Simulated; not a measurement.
# Si2Co2Dy, r2SCAN +U: a self-consistent calculation at fixed positions

Program: an electronic-structure code (development build), plane waves with its own PAW datasets. The cell matches entry 1541024 of the Crystallography Open Database, at 1.025 times its volume per atom.

## Input

Lengths are in Å, energies in eV and positions fractional. Keys for the starting density, mixing and convergence are left out.

```yaml
crystal:
  lattice:
    - [-1.98428292, 1.98428292, 4.91533498]
    - [1.98428292, -1.98428292, 4.91533498]
    - [1.98428292, 1.98428292, -4.91533498]
  atoms:
    - { symbol: Si, position: [0.38, 0.38, 0.0] }
    - { symbol: Si, position: [0.62, 0.62, 0.0] }
    - { symbol: Co, position: [0.75, 0.25, 0.5], spin: 3.0 }
    - { symbol: Co, position: [0.25, 0.75, 0.5], spin: 3.0 }
    - { symbol: Dy, position: [0.0, 0.0, 0.0], spin: 5.0 }
kpoints:
  mp_grid: { grid: [5, 5, 6], shift: [0.0, 0.0, 0.5] }
magnetization:
  spin_polarized: true
scf:
  occupations: { method: fermi_dirac }
hamiltonian:
  pseudopotentials: { kind: paw }
  xc: r2scan
  hubbard:
    projectors: all-electron-ortho-atomic
    sites:
      - { species: Co, l: d, u_eff: 5.14 }
      - { species: Dy, l: f, u_eff: 4.86 }
basis:
  ecutwfc: 500
```

## Result

- Free energy: -22158.1715 eV per cell, -4431.6343 eV per atom (its zero depends on the PAW datasets)
- Energy extrapolated to zero smearing: -22158.1475 eV per cell
- Valence electrons: 62
- k-points at the start of the run: 75 (the crystal's symmetry wasn't imposed)
- Spin: collinear
- Total spin moment of the cell: about 5.1 μB

Electrons near each atom are the smooth valence density's integral over a sphere (radii in Å: Si 1.40, Co 1.39, Dy 1.40). The spheres may overlap, only waves up to 11 Å⁻¹ are summed, and the values aren't ionic charges. The spin moments are the program's own, from other spheres that don't overlap.

| Atom | Electrons | Spin moment, μB |
|---|---|---|
| Si 1 | 3.75 | -0.02 |
| Si 2 | 3.75 | -0.02 |
| Co 3 | 16.80 | 1.82 |
| Co 4 | 16.79 | -1.84 |
| Dy 5 | 17.76 | 5.08 |

Long-wave Fourier components of the smooth valence density, as its integral over the cell times exp(-iG·r), in electrons:

| h k l | d, Å | Re | Im |
|---|---|---|---|
| 1 1 -1 | 4.915 | -13.5 | 0.00 |
| 0 1 0 | 3.680 | 11.7 | 0.00 |
| 1 0 -1 | 3.680 | 11.7 | 0.00 |
| 0 1 -1 | 3.680 | 11.7 | 0.00 |
| 1 0 0 | 3.680 | 11.7 | 0.00 |
| 1 -1 0 | 2.806 | -10.8 | 0.00 |
| 0 0 1 | 2.806 | -10.7 | 0.00 |
| 1 2 -1 | 2.527 | 11.5 | 0.00 |
| 1 2 -2 | 2.527 | 11.5 | 0.00 |
| 2 1 -2 | 2.527 | 11.5 | 0.00 |
| 2 1 -1 | 2.527 | 11.5 | 0.00 |
| 2 2 -2 | 2.458 | 31.9 | 0.00 |
| 0 2 -1 | 2.437 | 32.8 | 0.00 |
| 1 1 0 | 2.437 | 32.8 | 0.00 |

This state isn't known to be the ground state. An open f shell has many self-consistent states, and a run often ends in a higher one.
